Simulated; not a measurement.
# AgIBi, PBE: a self-consistent calculation at fixed positions

Program: an electronic-structure code (development build), plane waves with its own PAW datasets. The cell is a known structure type with other elements put in, then strained and with its atoms displaced. It was generated, and needn't be a real material.

## Input

Lengths are in Å, energies in eV and positions fractional. Keys for the starting density, mixing and convergence are left out.

```yaml
crystal:
  lattice:
    - [4.249217, -0.009632, -0.036121]
    - [-2.132951, 3.669768, -0.013879]
    - [-0.056808, -0.058003, 6.588631]
  atoms:
    - { symbol: Ag, position: [0.643662, 0.264823, 0.432088] }
    - { symbol: I, position: [0.352488, 0.625741, 0.706411] }
    - { symbol: Bi, position: [0.958095, 0.018111, 0.985582] }
kpoints:
  mp_grid: { grid: [5, 5, 3], shift: [0.0, 0.0, 0.5] }
magnetization:
  spin_polarized: false
scf:
  occupations: { method: fermi_dirac }
  lower_state_search: "off"
hamiltonian:
  pseudopotentials: { kind: paw }
  xc: pbe
basis:
  ecutwfc: 420
```

## Result

- Free energy: -27498.2520 eV per cell, -9166.0840 eV per atom (its zero depends on the PAW datasets)
- Energy extrapolated to zero smearing: -27498.2137 eV per cell
- Valence electrons: 51
- k-points at the start of the run: 38
- Spin: not polarised

Electrons near each atom are the smooth valence density's integral over a sphere (radii in Å: Ag 1.40, I 1.40, Bi 1.40). The spheres may overlap, only waves up to 11 Å⁻¹ are summed, and the values aren't ionic charges.

| Atom | Electrons |
|---|---|
| Ag 1 | 17.85 |
| I 2 | 15.10 |
| Bi 3 | 12.73 |

Long-wave Fourier components of the smooth valence density, as its integral over the cell times exp(-iG·r), in electrons:

| h k l | d, Å | Re | Im |
|---|---|---|---|
| 0 0 1 | 6.587 | -7.03 | 8.34 |
| 1 -1 0 | 3.683 | -3.33 | 5.19 |
| 1 0 0 | 3.668 | -6.76 | 4.36 |
| 0 1 0 | 3.664 | -0.17 | -7.00 |
| 0 0 2 | 3.294 | 8.05 | 6.01 |
| 1 0 -1 | 3.237 | 5.02 | -2.95 |
| 0 1 -1 | 3.227 | 24.2 | 15.0 |
| 1 -1 -1 | 3.223 | 31.1 | 5.32 |
| 1 -1 1 | 3.207 | 2.71 | 11.7 |
| 0 1 1 | 3.179 | -1.20 | 3.04 |
| 1 0 1 | 3.173 | 29.4 | -6.95 |
| 1 0 -2 | 2.480 | 15.9 | 14.2 |
| 0 1 -2 | 2.471 | -0.78 | -16.3 |
| 1 -1 -2 | 2.463 | -7.85 | -5.61 |

This state isn't known to be the ground state.
